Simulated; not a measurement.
# Re2SO2, r2SCAN: a self-consistent calculation at fixed positions

Program: an electronic-structure code (development build), plane waves with its own PAW datasets. The cell is disordered. It was generated, and needn't be a real material.

## Input

Lengths are in Å, energies in eV and positions fractional. Keys for the starting density, mixing and convergence are left out.

```yaml
crystal:
  lattice:
    - [3.50967, -0.24148, -0.044315]
    - [0.491683, 3.983918, 0.195166]
    - [-0.55746, -0.450085, 4.754892]
  atoms:
    - { symbol: Re, position: [0.978161, 0.423984, 0.286058] }
    - { symbol: Re, position: [0.449697, 0.919847, 0.079163] }
    - { symbol: S, position: [0.914984, 0.618537, 0.782328] }
    - { symbol: O, position: [0.438482, 0.39823, 0.839177] }
    - { symbol: O, position: [0.096144, 0.935519, 0.521372] }
kpoints:
  mp_grid: { grid: [5, 5, 4], shift: [0.5, 0.5, 0.0] }
magnetization:
  spin_polarized: false
scf:
  occupations: { method: fermi_dirac }
  lower_state_search: "off"
hamiltonian:
  pseudopotentials: { kind: paw }
  xc: r2scan
basis:
  ecutwfc: 500
```

## Result

- Free energy: -23795.2375 eV per cell, -4759.0475 eV per atom (its zero depends on the PAW datasets)
- Energy extrapolated to zero smearing: -23795.1822 eV per cell
- Valence electrons: 48
- k-points at the start of the run: 51
- Spin: not polarised

Electrons near each atom are the smooth valence density's integral over a sphere (radii in Å: Re 1.40, S 1.32, O 0.95). The spheres may overlap, only waves up to 11 Å⁻¹ are summed, and the values aren't ionic charges.

| Atom | Electrons |
|---|---|
| Re 1 | 13.42 |
| Re 2 | 13.40 |
| S 3 | 5.67 |
| O 4 | 5.60 |
| O 5 | 5.53 |

Long-wave Fourier components of the smooth valence density, as its integral over the cell times exp(-iG·r), in electrons:

| h k l | d, Å | Re | Im |
|---|---|---|---|
| 0 0 1 | 4.766 | 5.94 | -7.47 |
| 0 1 0 | 4.008 | -2.17 | 1.66 |
| 1 0 0 | 3.488 | 2.55 | -4.44 |
| 0 1 -1 | 3.151 | 3.45 | 2.22 |
| 0 1 1 | 2.990 | 0.20 | 1.10 |
| 1 0 -1 | 2.989 | -14.1 | 4.36 |
| 1 1 0 | 2.694 | -6.70 | -6.34 |
| 1 0 1 | 2.668 | -11.8 | -5.20 |
| 1 -1 0 | 2.572 | -7.65 | -2.51 |
| 1 1 -1 | 2.485 | 3.17 | -8.57 |
| 0 0 2 | 2.383 | -1.60 | 0.20 |
| 1 -1 -1 | 2.316 | -8.72 | -8.04 |
| 1 1 1 | 2.227 | -12.5 | 6.41 |
| 1 -1 1 | 2.215 | 0.83 | 12.8 |

This state isn't known to be the ground state.
